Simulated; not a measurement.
# C6Sc2Al6, PBE: a self-consistent calculation at fixed positions

Program: an electronic-structure code (development build), plane waves with its own PAW datasets. The cell matches entry 1541065 of the Crystallography Open Database, at 0.975 times its volume per atom.

## Input

Lengths are in Å, energies in eV and positions fractional. Keys for the starting density, mixing and convergence are left out.

```yaml
crystal:
  lattice:
    - [3.326473, 0.0, 0.0]
    - [-1.663236, 2.880815, 0.0]
    - [0.0, 0.0, 16.633355]
  atoms:
    - { symbol: C, position: [0.3333, 0.6667, 0.25] }
    - { symbol: C, position: [0.6666, 0.3333, 0.75] }
    - { symbol: C, position: [0.3333, 0.6667, 0.5876] }
    - { symbol: C, position: [0.6666, 0.3333, 0.0876] }
    - { symbol: C, position: [0.3333, 0.6667, 0.9124] }
    - { symbol: C, position: [0.6667, 0.3334, 0.4124] }
    - { symbol: Sc, position: [0.0, 0.0, 0.0] }
    - { symbol: Sc, position: [0.0, 0.0, 0.5] }
    - { symbol: Al, position: [0.3333, 0.6667, 0.1293] }
    - { symbol: Al, position: [0.6666, 0.3333, 0.6293] }
    - { symbol: Al, position: [0.3333, 0.6667, 0.3707] }
    - { symbol: Al, position: [0.6667, 0.3334, 0.8707] }
    - { symbol: Al, position: [0.3333, 0.6667, 0.75] }
    - { symbol: Al, position: [0.6666, 0.3333, 0.25] }
kpoints:
  mp_grid: { grid: [6, 6, 1], shift: [0.0, 0.0, 0.5] }
magnetization:
  spin_polarized: false
scf:
  occupations: { method: fermi_dirac }
  lower_state_search: "off"
hamiltonian:
  pseudopotentials: { kind: paw }
  xc: pbe
basis:
  ecutwfc: 420
```

## Result

- Free energy: -9007.0562 eV per cell, -643.3612 eV per atom (its zero depends on the PAW datasets)
- Energy extrapolated to zero smearing: -9007.0494 eV per cell
- Valence electrons: 64
- k-points at the start of the run: 20
- Spin: not polarised

Electrons near each atom are the smooth valence density's integral over a sphere (radii in Å: C 1.06, Sc 1.40, Al 1.40). The spheres may overlap, only waves up to 11 Å⁻¹ are summed, and the values aren't ionic charges.

| Atom | Electrons |
|---|---|
| C 1 | 4.21 |
| C 2 | 4.21 |
| C 3 | 3.91 |
| C 4 | 3.91 |
| C 5 | 3.91 |
| C 6 | 3.91 |
| Sc 7 | 9.81 |
| Sc 8 | 9.81 |
| Al 9 | 2.97 |
| Al 10 | 2.97 |
| Al 11 | 2.97 |
| Al 12 | 2.97 |
| Al 13 | 3.09 |
| Al 14 | 3.09 |

Long-wave Fourier components of the smooth valence density, as its integral over the cell times exp(-iG·r), in electrons:

| h k l | d, Å | Re | Im |
|---|---|---|---|
| 0 0 2 | 8.317 | 14.0 | 0.00 |
| 0 0 4 | 4.158 | 12.4 | 0.00 |
| 0 1 0 | 2.881 | 3.64 | 0.00 |
| 1 0 0 | 2.881 | 3.64 | 0.00 |
| 1 -1 0 | 2.881 | 3.63 | 0.00 |
| 0 1 1 | 2.839 | 0.27 | 0.00 |
| 0 1 -1 | 2.839 | -0.27 | 0.00 |
| 1 0 1 | 2.839 | -0.27 | 0.00 |
| 1 0 -1 | 2.839 | 0.27 | 0.00 |
| 1 -1 1 | 2.839 | 0.27 | 0.00 |
| 1 -1 -1 | 2.839 | -0.27 | 0.00 |
| 0 0 6 | 2.772 | -2.58 | 0.00 |
| 0 1 2 | 2.722 | 12.2 | 0.00 |
| 0 1 -2 | 2.722 | 12.2 | 0.00 |

This state isn't known to be the ground state.
